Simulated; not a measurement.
# FeCl, r2SCAN: a self-consistent calculation at fixed positions

Program: an electronic-structure code (development build), plane waves with its own PAW datasets. The cell is a known structure type with other elements put in, at an estimated volume. It was generated, and needn't be a real material.

## Input

Lengths are in Å, energies in eV and positions fractional. Keys for the starting density, mixing and convergence are left out.

```yaml
crystal:
  lattice:
    - [0.0, 2.652717, 2.652717]
    - [2.652717, 0.0, 2.652717]
    - [2.652717, 2.652717, 0.0]
  atoms:
    - { symbol: Fe, position: [0.0, 0.0, 0.0] }
    - { symbol: Cl, position: [0.5, 0.5, 0.5] }
kpoints:
  mp_grid: { grid: [6, 6, 6], shift: [0.0, 0.0, 0.0] }
magnetization:
  spin_polarized: false
scf:
  occupations: { method: fermi_dirac }
  lower_state_search: "off"
hamiltonian:
  pseudopotentials: { kind: paw }
  xc: r2scan
basis:
  ecutwfc: 500
```

## Result

- Free energy: -5567.2552 eV per cell, -2783.6276 eV per atom (its zero depends on the PAW datasets)
- Energy extrapolated to zero smearing: -5567.2027 eV per cell
- Valence electrons: 23
- k-points at the start of the run: 16
- Spin: not polarised

Electrons near each atom are the smooth valence density's integral over a sphere (radii in Å: Fe 1.40, Cl 1.28). The spheres may overlap, only waves up to 11 Å⁻¹ are summed, and the values aren't ionic charges.

| Atom | Electrons |
|---|---|
| Fe 1 | 15.10 |
| Cl 2 | 6.23 |

Long-wave Fourier components of the smooth valence density, as its integral over the cell times exp(-iG·r), in electrons:

| h k l | d, Å | Re | Im |
|---|---|---|---|
| 0 0 1 | 3.063 | 8.04 | 0.00 |
| 0 1 0 | 3.063 | 8.04 | 0.00 |
| 1 0 0 | 3.063 | 8.04 | 0.00 |
| 1 1 1 | 3.063 | 8.04 | 0.00 |
| 0 1 1 | 2.653 | 13.5 | 0.00 |
| 1 0 1 | 2.653 | 13.5 | 0.00 |
| 1 1 0 | 2.653 | 13.5 | 0.00 |
| 1 2 1 | 1.876 | 9.12 | 0.00 |
| 2 1 1 | 1.876 | 9.12 | 0.00 |
| 0 1 -1 | 1.876 | 9.12 | 0.00 |
| 1 0 -1 | 1.876 | 9.12 | 0.00 |
| 1 1 2 | 1.876 | 9.12 | 0.00 |
| 1 -1 0 | 1.876 | 9.12 | 0.00 |
| 0 1 2 | 1.600 | 6.22 | 0.00 |

This state isn't known to be the ground state.
